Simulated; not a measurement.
# Fe2, a composed functional: a self-consistent calculation at fixed positions

Program: an electronic-structure code (development build), plane waves with its own PAW datasets. The system is an isolated atom, molecule or cluster in a periodic box.

## Input

Lengths are in Å, energies in eV and positions fractional. Keys for the starting density, mixing and convergence are left out.

```yaml
crystal:
  lattice:
    - [9.449798, 0.0, 0.0]
    - [0.0, 12.824497, 0.0]
    - [0.0, 0.0, 12.254142]
  atoms:
    - { symbol: Fe, position: [0.997058, 0.856858, 0.376345] }
    - { symbol: Fe, position: [0.119811, 0.717657, 0.440204] }
kpoints:
  mp_grid: { grid: [1, 1, 1], shift: [0.0, 0.0, 0.0] }
magnetization:
  spin_polarized: false
scf:
  occupations: { method: cold, width: 0.0268 }
  lower_state_search: "off"
hamiltonian:
  pseudopotentials: { kind: paw }
  xc: { exchange: r2scan, correlation: pbe }
basis:
  ecutwfc: 500
```

## Result

- Free energy: -8956.9471 eV per cell, -4478.4735 eV per atom (its zero depends on the PAW datasets)
- Energy extrapolated to zero smearing: -8956.9471 eV per cell
- Valence electrons: 32
- k-points at the start of the run: 1
- Spin: not polarised

Electrons near each atom are the smooth valence density's integral over a sphere (radii in Å: Fe 1.40). The spheres may overlap, only waves up to 11 Å⁻¹ are summed, and the values aren't ionic charges.

| Atom | Electrons |
|---|---|
| Fe 1 | 15.06 |
| Fe 2 | 15.06 |

Long-wave Fourier components of the smooth valence density, as its integral over the cell times exp(-iG·r), in electrons:

| h k l | d, Å | Re | Im |
|---|---|---|---|
| 0 1 0 | 12.825 | 6.61 | 27.7 |
| 0 0 1 | 12.254 | -25.6 | -16.6 |
| 1 0 0 | 9.450 | 26.6 | -10.2 |
| 0 1 1 | 8.860 | 9.94 | -27.9 |
| 0 1 -1 | 8.860 | -18.0 | -17.1 |
| 1 1 0 | 7.608 | 16.9 | 24.7 |
| 1 -1 0 | 7.608 | -2.76 | -20.7 |
| 1 0 1 | 7.483 | -24.6 | -5.22 |
| 1 0 -1 | 7.483 | -17.3 | 23.8 |
| 1 1 1 | 6.463 | -0.72 | -28.9 |
| 1 1 -1 | 6.463 | -26.2 | -10.9 |
| 1 -1 1 | 6.463 | -6.79 | 14.3 |
| 1 -1 -1 | 6.463 | 15.6 | 18.2 |
| 0 2 0 | 6.412 | -17.2 | 8.67 |

This state isn't known to be the ground state.
